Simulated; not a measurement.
# KDyS2, PBE with spin-orbit coupling: a self-consistent calculation at fixed positions

Program: an electronic-structure code (development build), plane waves with its own PAW datasets. The cell matches entry 2020012 of the Crystallography Open Database, at 1.030 times its volume per atom.

## Input

Lengths are in Å, energies in eV and positions fractional. Keys for the starting density, mixing and convergence are left out.

```yaml
crystal:
  lattice:
    - [2.03553597, 1.1752134, 7.36829184]
    - [-2.03553597, 1.1752134, 7.36829184]
    - [0.0, -2.3504369, 7.36829184]
  atoms:
    - { symbol: K, position: [0.0, 0.0, 0.0] }
    - { symbol: Dy, position: [0.5, 0.5, 0.5], spin: 5, spin_axis: [0.26319, 0.15195, 0.9527] }
    - { symbol: S, position: [0.2345, 0.2345, 0.2345] }
    - { symbol: S, position: [0.7655, 0.7655, 0.7655] }
kpoints:
  mp_grid: { grid: [5, 5, 5], shift: [0.0, 0.0, 0.0] }
magnetization:
  noncollinear: true
  spin_orbit: true
scf:
  occupations: { method: gaussian, width: 0.1048 }
hamiltonian:
  pseudopotentials: { kind: paw_fr }
  xc: pbe
basis:
  ecutwfc: 420
```

## Result

- Free energy: -13966.6496 eV per cell, -3491.6624 eV per atom (its zero depends on the PAW datasets)
- Energy extrapolated to zero smearing: -13966.6420 eV per cell
- Valence electrons: 41
- k-points at the start of the run: 63
- Spin: spinor wavefunctions
- Total spin moment of the cell: about (2.6, -0.7, 4.1) μB

Electrons near each atom are the smooth valence density's integral over a sphere (radii in Å: K 1.40, Dy 1.40, S 1.32). The spheres may overlap, only waves up to 11 Å⁻¹ are summed, and the values aren't ionic charges. The spin moments are the program's own, under a smooth weight round each atom that overlaps its neighbours', so an atom can show some of a neighbour's spin and they needn't add up to the total.

| Atom | Electrons | Spin moment (x, y, z), μB |
|---|---|---|
| K 1 | 7.86 | 0.00, 0.00, 0.00 |
| Dy 2 | 17.69 | 2.43, -0.68, 3.81 |
| S 3 | 5.37 | 0.02, -0.01, 0.04 |
| S 4 | 5.37 | 0.02, -0.01, 0.04 |

Long-wave Fourier components of the smooth valence density, as its integral over the cell times exp(-iG·r), in electrons:

| h k l | d, Å | Re | Im |
|---|---|---|---|
| 1 1 1 | 7.368 | -13.2 | 0.00 |
| 2 2 2 | 3.684 | 14.1 | 0.00 |
| 0 1 0 | 3.482 | -7.37 | 0.00 |
| 1 0 0 | 3.482 | -7.37 | 0.00 |
| 0 0 1 | 3.482 | -7.37 | 0.00 |
| 0 1 1 | 3.359 | 12.7 | 0.00 |
| 1 0 1 | 3.359 | 12.7 | 0.00 |
| 1 1 0 | 3.359 | 12.7 | 0.00 |
| 1 1 2 | 2.972 | 22.4 | 0.00 |
| 1 2 1 | 2.972 | 22.4 | 0.00 |
| 2 1 1 | 2.972 | 22.4 | 0.00 |
| 1 2 2 | 2.756 | -4.98 | 0.00 |
| 2 1 2 | 2.756 | -4.97 | 0.00 |
| 2 2 1 | 2.756 | -4.97 | 0.00 |

This state isn't known to be the ground state. An open f shell has many self-consistent states, and a run often ends in a higher one.
